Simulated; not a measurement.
# O2V, PBEsol: a self-consistent calculation at fixed positions

Program: an electronic-structure code (development build), plane waves with its own PAW datasets. The system is an isolated atom, molecule or cluster in a periodic box.

## Input

Lengths are in Å, energies in eV and positions fractional. Keys for the starting density, mixing and convergence are left out.

```yaml
crystal:
  lattice:
    - [12.124327, 0.0, 0.0]
    - [0.0, 12.124327, 0.0]
    - [0.0, 0.0, 12.124327]
  atoms:
    - { symbol: O, position: [0.5, 0.5, 0.5] }
    - { symbol: V, position: [0.493282364, 0.5, 0.63021584], spin: 2 }
    - { symbol: O, position: [0.388867101, 0.601197018, 0.664389759] }
kpoints:
  mp_grid: { grid: [1, 1, 1], shift: [0.0, 0.0, 0.0] }
magnetization:
  spin_polarized: true
scf:
  occupations: { method: fermi_dirac, width: 0.0673 }
hamiltonian:
  pseudopotentials: { kind: paw }
  xc: pbesol
basis:
  ecutwfc: 420
```

## Result

- Free energy: -4003.0653 eV per cell, -1334.3551 eV per atom (its zero depends on the PAW datasets)
- Energy extrapolated to zero smearing: -4003.0629 eV per cell
- Valence electrons: 25
- k-points at the start of the run: 1
- Spin: collinear
- Total spin moment of the cell: about 1.0 μB

Electrons near each atom are the smooth valence density's integral over a sphere (radii in Å: O 0.95, V 1.40). The spheres may overlap, only waves up to 11 Å⁻¹ are summed, and the values aren't ionic charges. The spin moments are the program's own, from other spheres that don't overlap.

| Atom | Electrons | Spin moment, μB |
|---|---|---|
| O 1 | 5.67 | -0.07 |
| V 2 | 13.38 | 0.55 |
| O 3 | 5.44 | -0.16 |

Long-wave Fourier components of the smooth valence density, as its integral over the cell times exp(-iG·r), in electrons:

| h k l | d, Å | Re | Im |
|---|---|---|---|
| 0 0 1 | 12.124 | -17.6 | 14.0 |
| 0 1 0 | 12.124 | -23.1 | 3.83 |
| 1 0 0 | 12.124 | -22.9 | -4.63 |
| 0 1 1 | 8.573 | 13.3 | -14.5 |
| 0 1 -1 | 8.573 | 19.7 | 10.7 |
| 1 0 1 | 8.573 | 20.2 | -9.99 |
| 1 0 -1 | 8.573 | 12.6 | 14.8 |
| 1 1 0 | 8.573 | 23.7 | 0.86 |
| 1 -1 0 | 8.573 | 19.0 | 6.62 |
| 1 1 1 | 7.000 | -17.3 | 12.7 |
| 1 1 -1 | 7.000 | -16.0 | -13.7 |
| 1 -1 1 | 7.000 | -19.9 | 5.99 |
| 1 -1 -1 | 7.000 | -8.85 | -12.7 |
| 0 0 2 | 6.062 | 2.45 | -16.0 |

This state isn't known to be the ground state.
